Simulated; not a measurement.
# Ru2Ce2Si2, PBE: a self-consistent calculation at fixed positions

Program: an electronic-structure code (development build), plane waves with its own PAW datasets. The cell matches entry 1536468 of the Crystallography Open Database, at 1.001 times its volume per atom.

## Input

Lengths are in Å, energies in eV and positions fractional. Keys for the starting density, mixing and convergence are left out.

```yaml
crystal:
  lattice:
    - [4.198272, 0.0, 0.0]
    - [0.0, 4.198272, 0.0]
    - [0.0, 0.0, 6.896089]
  atoms:
    - { symbol: Ru, position: [0.75, 0.25, 0.0] }
    - { symbol: Ru, position: [0.25, 0.75, 0.0] }
    - { symbol: Ce, position: [0.25, 0.25, 0.676] }
    - { symbol: Ce, position: [0.75, 0.75, 0.324] }
    - { symbol: Si, position: [0.25, 0.25, 0.173] }
    - { symbol: Si, position: [0.75, 0.75, 0.827] }
kpoints:
  mp_grid: { grid: [4, 4, 3], shift: [0.0, 0.0, 0.5] }
magnetization:
  spin_polarized: false
scf:
  occupations: { method: fermi_dirac }
  lower_state_search: "off"
hamiltonian:
  pseudopotentials: { kind: paw }
  xc: pbe
basis:
  ecutwfc: 420
```

## Result

- Free energy: -26184.7661 eV per cell, -4364.1277 eV per atom (its zero depends on the PAW datasets)
- Energy extrapolated to zero smearing: -26184.5574 eV per cell
- Valence electrons: 64
- k-points at the start of the run: 12
- Spin: not polarised

Electrons near each atom are the smooth valence density's integral over a sphere (radii in Å: Ru 1.40, Ce 1.40, Si 1.40). The spheres may overlap, only waves up to 11 Å⁻¹ are summed, and the values aren't ionic charges.

| Atom | Electrons |
|---|---|
| Ru 1 | 15.47 |
| Ru 2 | 15.47 |
| Ce 3 | 9.37 |
| Ce 4 | 9.37 |
| Si 5 | 3.82 |
| Si 6 | 3.82 |

Long-wave Fourier components of the smooth valence density, as its integral over the cell times exp(-iG·r), in electrons:

| h k l | d, Å | Re | Im |
|---|---|---|---|
| 0 0 1 | 6.896 | 23.2 | 0.00 |
| 0 1 1 | 3.586 | 7.68 | 0.00 |
| 0 1 -1 | 3.586 | -7.68 | 0.00 |
| 1 0 1 | 3.586 | 7.68 | 0.00 |
| 1 0 -1 | 3.586 | -7.68 | 0.00 |
| 0 0 2 | 3.448 | 12.9 | 0.00 |
| 1 1 0 | 2.969 | 8.15 | 0.00 |
| 1 -1 0 | 2.969 | -8.15 | 0.00 |
| 1 1 1 | 2.727 | 20.3 | 0.00 |
| 1 1 -1 | 2.727 | 20.3 | 0.00 |
| 1 -1 1 | 2.727 | -20.3 | 0.00 |
| 1 -1 -1 | 2.727 | -20.3 | 0.00 |
| 0 1 2 | 2.665 | -6.90 | 0.00 |
| 0 1 -2 | 2.665 | 6.90 | 0.00 |

This state isn't known to be the ground state.
